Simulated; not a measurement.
# GeMg4, r2SCAN with spin-orbit coupling: a self-consistent calculation at fixed positions

Program: an electronic-structure code (development build), plane waves with its own PAW datasets. The cell is a crystal's, with a point defect. It was generated, and needn't be a real material.

## Input

Lengths are in Å, energies in eV and positions fractional. Keys for the starting density, mixing and convergence are left out.

```yaml
crystal:
  lattice:
    - [-3.191505, 0.030846, 3.1805]
    - [3.147599, 0.018249, 3.136594]
    - [-0.012597, 6.185209, 0.049095]
  atoms:
    - { symbol: Ge, position: [0.508593, 0.532689, 0.510616] }
    - { symbol: Mg, position: [0.034524, 0.51659, 0.249837] }
    - { symbol: Mg, position: [0.501156, 0.983006, 0.721346] }
    - { symbol: Mg, position: [0.003771, 0.506126, 0.737738] }
    - { symbol: Mg, position: [0.512332, 0.976974, 0.269516] }
kpoints:
  mp_grid: { grid: [4, 4, 3], shift: [0.5, 0.0, 0.5] }
magnetization:
  noncollinear: true
  spin_orbit: true
scf:
  occupations: { method: fermi_dirac }
hamiltonian:
  pseudopotentials: { kind: paw_fr }
  xc: r2scan
basis:
  ecutwfc: 500
```

## Result

- Free energy: -12004.2952 eV per cell, -2400.8590 eV per atom (its zero depends on the PAW datasets)
- Energy extrapolated to zero smearing: -12004.2578 eV per cell
- Valence electrons: 54
- k-points at the start of the run: 24
- Spin: spinor wavefunctions, with every site's spin moment under 0.01 μB

Electrons near each atom are the smooth valence density's integral over a sphere (radii in Å: Ge 1.40, Mg 1.40). The spheres may overlap, only waves up to 11 Å⁻¹ are summed, and the values aren't ionic charges.

| Atom | Electrons |
|---|---|
| Ge 1 | 13.24 |
| Mg 2 | 8.83 |
| Mg 3 | 8.97 |
| Mg 4 | 8.90 |
| Mg 5 | 8.91 |

Long-wave Fourier components of the smooth valence density, as its integral over the cell times exp(-iG·r), in electrons:

| h k l | d, Å | Re | Im |
|---|---|---|---|
| 0 0 1 | 6.185 | -16.0 | 0.75 |
| 1 0 0 | 4.505 | -11.9 | -0.65 |
| 0 1 0 | 4.444 | -11.5 | 5.65 |
| 1 0 1 | 3.666 | 11.6 | -1.18 |
| 0 1 1 | 3.623 | 9.50 | -3.28 |
| 1 0 -1 | 3.618 | 13.5 | -0.12 |
| 0 1 -1 | 3.595 | 8.17 | -1.76 |
| 1 -1 0 | 3.169 | -18.6 | 4.68 |
| 1 1 0 | 3.158 | -18.6 | -1.10 |
| 0 0 2 | 3.092 | -17.8 | -3.23 |
| 1 1 1 | 2.831 | -4.29 | 2.94 |
| 1 -1 1 | 2.825 | -5.11 | -1.26 |
| 1 -1 -1 | 2.816 | -8.10 | -2.31 |
| 1 1 -1 | 2.795 | -8.42 | 2.20 |

This state isn't known to be the ground state.
